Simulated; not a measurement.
# In3Tb, r2SCAN: a self-consistent calculation at fixed positions

Program: an electronic-structure code (development build), plane waves with its own PAW datasets. The cell is a known structure type with other elements put in, at an estimated volume. It was generated, and needn't be a real material.

## Input

Lengths are in Å, energies in eV and positions fractional. Keys for the starting density, mixing and convergence are left out.

```yaml
crystal:
  lattice:
    - [4.568458, 0.0, 0.0]
    - [0.0, 4.568458, 0.0]
    - [0.0, 0.0, 4.568458]
  atoms:
    - { symbol: In, position: [0.0, 0.5, 0.5] }
    - { symbol: In, position: [0.5, 0.0, 0.5] }
    - { symbol: In, position: [0.5, 0.5, 0.0] }
    - { symbol: Tb, position: [0.0, 0.0, 0.0] }
kpoints:
  mp_grid: { grid: [4, 4, 4], shift: [0.5, 0.5, 0.5] }
magnetization:
  spin_polarized: false
scf:
  occupations: { method: fermi_dirac }
hamiltonian:
  pseudopotentials: { kind: paw }
  xc: r2scan
basis:
  ecutwfc: 500
```

## Result

- Free energy: -26788.8599 eV per cell, -6697.2150 eV per atom (its zero depends on the PAW datasets)
- Energy extrapolated to zero smearing: -26788.7767 eV per cell
- Valence electrons: 58
- k-points at the start of the run: 32 (the crystal's symmetry wasn't imposed)
- Spin: not polarised

Electrons near each atom are the smooth valence density's integral over a sphere (radii in Å: In 1.40, Tb 1.40). The spheres may overlap, only waves up to 11 Å⁻¹ are summed, and the values aren't ionic charges.

| Atom | Electrons |
|---|---|
| In 1 | 11.50 |
| In 2 | 11.50 |
| In 3 | 11.50 |
| Tb 4 | 16.87 |

Long-wave Fourier components of the smooth valence density, as its integral over the cell times exp(-iG·r), in electrons:

| h k l | d, Å | Re | Im |
|---|---|---|---|
| 0 0 1 | 4.569 | 4.89 | 0.00 |
| 0 1 0 | 4.569 | 4.89 | 0.00 |
| 1 0 0 | 4.569 | 4.89 | 0.00 |
| 0 1 1 | 3.230 | 4.10 | 0.00 |
| 0 1 -1 | 3.230 | 4.10 | 0.00 |
| 1 0 1 | 3.230 | 4.10 | 0.00 |
| 1 0 -1 | 3.230 | 4.10 | 0.00 |
| 1 1 0 | 3.230 | 4.10 | 0.00 |
| 1 -1 0 | 3.230 | 4.10 | 0.00 |
| 1 1 1 | 2.638 | 30.3 | 0.00 |
| 1 1 -1 | 2.638 | 30.3 | 0.00 |
| 1 -1 1 | 2.638 | 30.3 | 0.00 |
| 1 -1 -1 | 2.638 | 30.3 | 0.00 |
| 0 0 2 | 2.284 | 26.0 | 0.00 |

This state isn't known to be the ground state.
